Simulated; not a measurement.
# Pd4Ru4, PBE with spin-orbit coupling: a self-consistent calculation at fixed positions

Program: an electronic-structure code (development build), plane waves with its own PAW datasets. The cell is a known structure type with other elements put in, at an estimated volume. It was generated, and needn't be a real material.

## Input

Lengths are in Å, energies in eV and positions fractional. Keys for the starting density, mixing and convergence are left out.

```yaml
crystal:
  lattice:
    - [6.181831, 0.0, 0.0]
    - [0.0, 3.898076, 0.0]
    - [0.0, 0.0, 4.993903]
  atoms:
    - { symbol: Pd, position: [0.03, 0.25, 0.63] }
    - { symbol: Pd, position: [0.47, 0.75, 0.13] }
    - { symbol: Pd, position: [0.53, 0.25, 0.87] }
    - { symbol: Pd, position: [0.97, 0.75, 0.37] }
    - { symbol: Ru, position: [0.18, 0.25, 0.124] }
    - { symbol: Ru, position: [0.32, 0.75, 0.624] }
    - { symbol: Ru, position: [0.68, 0.25, 0.376] }
    - { symbol: Ru, position: [0.82, 0.75, 0.876] }
kpoints:
  mp_grid: { grid: [3, 5, 4], shift: [0.5, 0.0, 0.0] }
magnetization:
  noncollinear: true
  spin_orbit: true
scf:
  occupations: { method: fermi_dirac }
hamiltonian:
  pseudopotentials: { kind: paw_fr }
  xc: pbe
basis:
  ecutwfc: 420
```

## Result

- Free energy: -51413.2034 eV per cell, -6426.6504 eV per atom (its zero depends on the PAW datasets)
- Energy extrapolated to zero smearing: -51412.9885 eV per cell
- Valence electrons: 136
- k-points at the start of the run: 18
- Spin: spinor wavefunctions, with every site's spin moment under 0.01 μB

Electrons near each atom are the smooth valence density's integral over a sphere (radii in Å: Pd 1.40, Ru 1.40). The spheres may overlap, only waves up to 11 Å⁻¹ are summed, and the values aren't ionic charges.

| Atom | Electrons |
|---|---|
| Pd 1 | 17.85 |
| Pd 2 | 17.85 |
| Pd 3 | 17.85 |
| Pd 4 | 17.85 |
| Ru 5 | 15.04 |
| Ru 6 | 15.04 |
| Ru 7 | 15.04 |
| Ru 8 | 15.04 |

Long-wave Fourier components of the smooth valence density, as its integral over the cell times exp(-iG·r), in electrons:

| h k l | d, Å | Re | Im |
|---|---|---|---|
| 1 0 1 | 3.885 | -22.6 | 0.00 |
| 1 0 -1 | 3.885 | -22.6 | 0.00 |
| 2 0 0 | 3.091 | 18.9 | 0.00 |
| 0 1 1 | 3.073 | 6.83 | 0.00 |
| 0 1 -1 | 3.073 | -6.83 | 0.00 |
| 1 1 1 | 2.752 | -17.2 | 0.00 |
| 1 1 -1 | 2.752 | -17.2 | 0.00 |
| 1 -1 1 | 2.752 | 17.2 | 0.00 |
| 1 -1 -1 | 2.752 | 17.2 | 0.00 |
| 2 0 1 | 2.628 | -7.13 | 0.00 |
| 2 0 -1 | 2.628 | 7.13 | 0.00 |
| 0 0 2 | 2.497 | -1.97 | 0.00 |
| 2 1 0 | 2.422 | -37.2 | 0.00 |
| 2 -1 0 | 2.422 | 37.2 | 0.00 |

This state isn't known to be the ground state.
